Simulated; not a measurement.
# Cu2P2Na4, PBE: a self-consistent calculation at fixed positions

Program: an electronic-structure code (development build), plane waves with its own PAW datasets. The cell is strained, with displaced atoms. It was generated, and needn't be a real material.

## Input

Lengths are in Å, energies in eV and positions fractional. Keys for the starting density, mixing and convergence are left out.

```yaml
crystal:
  lattice:
    - [4.253429, 3.587477, 0.02632]
    - [4.258326, -3.593559, 0.120549]
    - [-0.089781, 0.071549, -5.225554]
  atoms:
    - { symbol: Cu, position: [0.494372, 0.504389, 0.990457] }
    - { symbol: Cu, position: [0.495792, 0.492135, 0.494808] }
    - { symbol: P, position: [0.243062, 0.756119, 0.754653] }
    - { symbol: P, position: [0.764923, 0.231536, 0.254545] }
    - { symbol: Na, position: [0.679463, 0.96759, 0.774054] }
    - { symbol: Na, position: [0.330674, 0.036355, 0.236614] }
    - { symbol: Na, position: [0.956074, 0.691507, 0.24687] }
    - { symbol: Na, position: [0.043525, 0.326468, 0.77398] }
kpoints:
  mp_grid: { grid: [4, 4, 4], shift: [0.5, 0.0, 0.5] }
magnetization:
  spin_polarized: false
scf:
  occupations: { method: fermi_dirac }
  lower_state_search: "off"
hamiltonian:
  pseudopotentials: { kind: paw }
  xc: pbe
basis:
  ecutwfc: 420
```

## Result

- Free energy: -20710.2703 eV per cell, -2588.7838 eV per atom (its zero depends on the PAW datasets)
- Energy extrapolated to zero smearing: -20710.2699 eV per cell
- Valence electrons: 84
- k-points at the start of the run: 32
- Spin: not polarised

Electrons near each atom are the smooth valence density's integral over a sphere (radii in Å: Cu 1.40, P 1.39, Na 1.40). The spheres may overlap, only waves up to 11 Å⁻¹ are summed, and the values aren't ionic charges.

| Atom | Electrons |
|---|---|
| Cu 1 | 18.63 |
| Cu 2 | 18.68 |
| P 3 | 4.61 |
| P 4 | 4.52 |
| Na 5 | 8.31 |
| Na 6 | 8.32 |
| Na 7 | 8.31 |
| Na 8 | 8.30 |

Long-wave Fourier components of the smooth valence density, as the integral over the cell of the density times exp(-iG·r), in electrons:

| h k l | d, Å | Re | Im |
|---|---|---|---|
| 0 1 0 | 5.489 | -25.2 | -0.19 |
| 1 0 0 | 5.485 | -26.2 | -0.83 |
| 0 0 1 | 5.222 | 3.18 | 0.31 |
| 1 1 0 | 4.254 | 20.1 | 2.43 |
| 0 1 -1 | 3.866 | -3.23 | 2.05 |
| 1 0 -1 | 3.785 | 3.77 | 0.11 |
| 1 0 1 | 3.779 | -2.91 | -0.32 |
| 0 1 1 | 3.705 | 5.68 | -0.73 |
| 1 -1 0 | 3.590 | 20.3 | 0.92 |
| 1 1 -1 | 3.355 | -1.79 | -1.68 |
| 1 1 1 | 3.244 | -1.73 | -0.87 |
| 1 -1 1 | 2.996 | -26.0 | 2.42 |
| 1 -1 -1 | 2.922 | 24.4 | 2.63 |
| 0 2 0 | 2.744 | 28.3 | 1.05 |

This state isn't known to be the ground state.
